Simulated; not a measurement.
# Cm2Cl6, r2SCAN: a self-consistent calculation at fixed positions

Program: an electronic-structure code (development build), plane waves with its own PAW datasets. The cell is strained, with displaced atoms. It was generated, and needn't be a real material.

## Input

Lengths are in Å, energies in eV and positions fractional. Keys for the starting density, mixing and convergence are left out.

```yaml
crystal:
  lattice:
    - [3.657055, 6.266189, 0.005359]
    - [-3.639984, 6.256333, -0.014514]
    - [0.011278, -0.003, 4.08908]
  atoms:
    - { symbol: Cm, position: [0.347152, 0.322243, 0.236104] }
    - { symbol: Cm, position: [0.693449, 0.646828, 0.746061] }
    - { symbol: Cl, position: [0.39065, 0.908628, 0.22286] }
    - { symbol: Cl, position: [0.076835, 0.269002, 0.758105] }
    - { symbol: Cl, position: [0.705588, 0.400323, 0.290907] }
    - { symbol: Cl, position: [0.631407, 0.06057, 0.742724] }
    - { symbol: Cl, position: [0.901349, 0.743953, 0.22745] }
    - { symbol: Cl, position: [0.284953, 0.609038, 0.723073] }
kpoints:
  mp_grid: { grid: [3, 3, 5], shift: [0.5, 0.5, 0.0] }
magnetization:
  spin_polarized: false
scf:
  occupations: { method: gaussian, width: 0.1644 }
  lower_state_search: standard
hamiltonian:
  pseudopotentials: { kind: paw }
  xc: r2scan
basis:
  ecutwfc: 500
```

## Result

- Free energy: -38906.9337 eV per cell, -4863.3667 eV per atom (its zero depends on the PAW datasets)
- Energy extrapolated to zero smearing: -38906.8375 eV per cell
- Valence electrons: 78
- k-points at the start of the run: 23
- Spin: not polarised

Electrons near each atom are the smooth valence density's integral over a sphere (radii in Å: Cm 1.40, Cl 1.28). The spheres may overlap, only waves up to 11 Å⁻¹ are summed, and the values aren't ionic charges.

| Atom | Electrons |
|---|---|
| Cm 1 | 15.27 |
| Cm 2 | 15.33 |
| Cl 3 | 6.27 |
| Cl 4 | 6.25 |
| Cl 5 | 6.34 |
| Cl 6 | 6.29 |
| Cl 7 | 6.26 |
| Cl 8 | 6.27 |

Long-wave Fourier components of the smooth valence density, as its integral over the cell times exp(-iG·r), in electrons:

| h k l | d, Å | Re | Im |
|---|---|---|---|
| 1 0 0 | 6.312 | -15.3 | 2.95 |
| 0 1 0 | 6.297 | -15.4 | -0.12 |
| 1 1 0 | 6.261 | -16.9 | 0.14 |
| 0 0 1 | 4.089 | 0.21 | 0.24 |
| 1 -1 0 | 3.648 | 14.2 | -3.37 |
| 2 1 0 | 3.627 | 14.3 | -4.10 |
| 1 2 0 | 3.619 | 8.38 | 1.97 |
| 1 0 1 | 3.438 | -12.1 | 1.60 |
| 0 1 -1 | 3.438 | 12.7 | 1.62 |
| 1 1 -1 | 3.426 | -14.6 | 1.27 |
| 1 0 -1 | 3.426 | 12.6 | -5.00 |
| 1 1 1 | 3.421 | 9.94 | 0.15 |
| 0 1 1 | 3.421 | -9.55 | -1.69 |
| 2 0 0 | 3.156 | -13.7 | 2.91 |

This state isn't known to be the ground state.
